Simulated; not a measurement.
# Hg2Br2S2Al2Si2Na2, r2SCAN: a self-consistent calculation at fixed positions

Program: an electronic-structure code (development build), plane waves with its own PAW datasets. The cell is a stack of two films. It was generated, and needn't be a real material.

## Input

Lengths are in Å, energies in eV and positions fractional. Keys for the starting density, mixing and convergence are left out.

```yaml
crystal:
  lattice:
    - [4.29228, 0.072677, -0.067877]
    - [0.148542, 8.672543, -0.038311]
    - [-0.165785, -0.045782, 10.212048]
  atoms:
    - { symbol: Hg, position: [0.828719, 0.400723, 0.331719] }
    - { symbol: Hg, position: [0.277433, 0.975445, 0.295201] }
    - { symbol: Br, position: [0.811948, 0.227732, 0.145886] }
    - { symbol: Br, position: [0.325377, 0.168002, 0.479674] }
    - { symbol: S, position: [0.776358, 0.565958, 0.519115] }
    - { symbol: S, position: [0.292229, 0.849955, 0.093237] }
    - { symbol: Al, position: [0.639298, 0.100818, 0.787349] }
    - { symbol: Al, position: [0.200668, 0.000553, 0.976892] }
    - { symbol: Si, position: [0.719687, 0.390944, 0.693907] }
    - { symbol: Si, position: [0.208897, 0.945068, 0.72011] }
    - { symbol: Na, position: [0.669618, 0.690006, 0.837686] }
    - { symbol: Na, position: [0.154298, 0.430912, 0.912241] }
kpoints:
  mp_grid: { grid: [4, 2, 2], shift: [0.0, 0.0, 0.5] }
magnetization:
  spin_polarized: false
scf:
  occupations: { method: fermi_dirac }
  lower_state_search: "off"
hamiltonian:
  pseudopotentials: { kind: paw }
  xc: r2scan
basis:
  ecutwfc: 500
```

## Result

- Free energy: -40386.0480 eV per cell, -3365.5040 eV per atom (its zero depends on the PAW datasets)
- Energy extrapolated to zero smearing: -40385.9755 eV per cell
- Valence electrons: 98
- k-points at the start of the run: 8
- Spin: not polarised

Electrons near each atom are the smooth valence density's integral over a sphere (radii in Å: Hg 1.40, Br 1.40, S 1.32, Al 1.40, Si 1.40, Na 1.40). The spheres may overlap, only waves up to 11 Å⁻¹ are summed, and the values aren't ionic charges.

| Atom | Electrons |
|---|---|
| Hg 1 | 18.64 |
| Hg 2 | 18.63 |
| Br 3 | 6.16 |
| Br 4 | 6.07 |
| S 5 | 5.21 |
| S 6 | 5.69 |
| Al 7 | 1.89 |
| Al 8 | 2.72 |
| Si 9 | 2.93 |
| Si 10 | 3.01 |
| Na 11 | 8.22 |
| Na 12 | 8.20 |

Long-wave Fourier components of the smooth valence density, as its integral over the cell times exp(-iG·r), in electrons:

| h k l | d, Å | Re | Im |
|---|---|---|---|
| 0 0 1 | 10.208 | -5.16 | -21.5 |
| 0 1 0 | 8.669 | -0.26 | -11.3 |
| 0 1 -1 | 6.634 | 14.3 | 19.9 |
| 0 1 1 | 6.581 | -10.3 | -2.89 |
| 0 0 2 | 5.104 | -17.3 | 26.9 |
| 0 1 -2 | 4.414 | -12.3 | 10.8 |
| 0 1 2 | 4.383 | -6.14 | -11.9 |
| 0 2 0 | 4.334 | 17.8 | 18.2 |
| 1 0 0 | 4.289 | 4.28 | -1.34 |
| 0 2 -1 | 4.001 | -25.5 | 14.8 |
| 1 0 -1 | 4.000 | 5.87 | -0.36 |
| 0 2 1 | 3.978 | 8.95 | -11.3 |
| 1 0 1 | 3.910 | -4.83 | -11.1 |
| 1 1 0 | 3.897 | -6.25 | -41.3 |

This state isn't known to be the ground state.
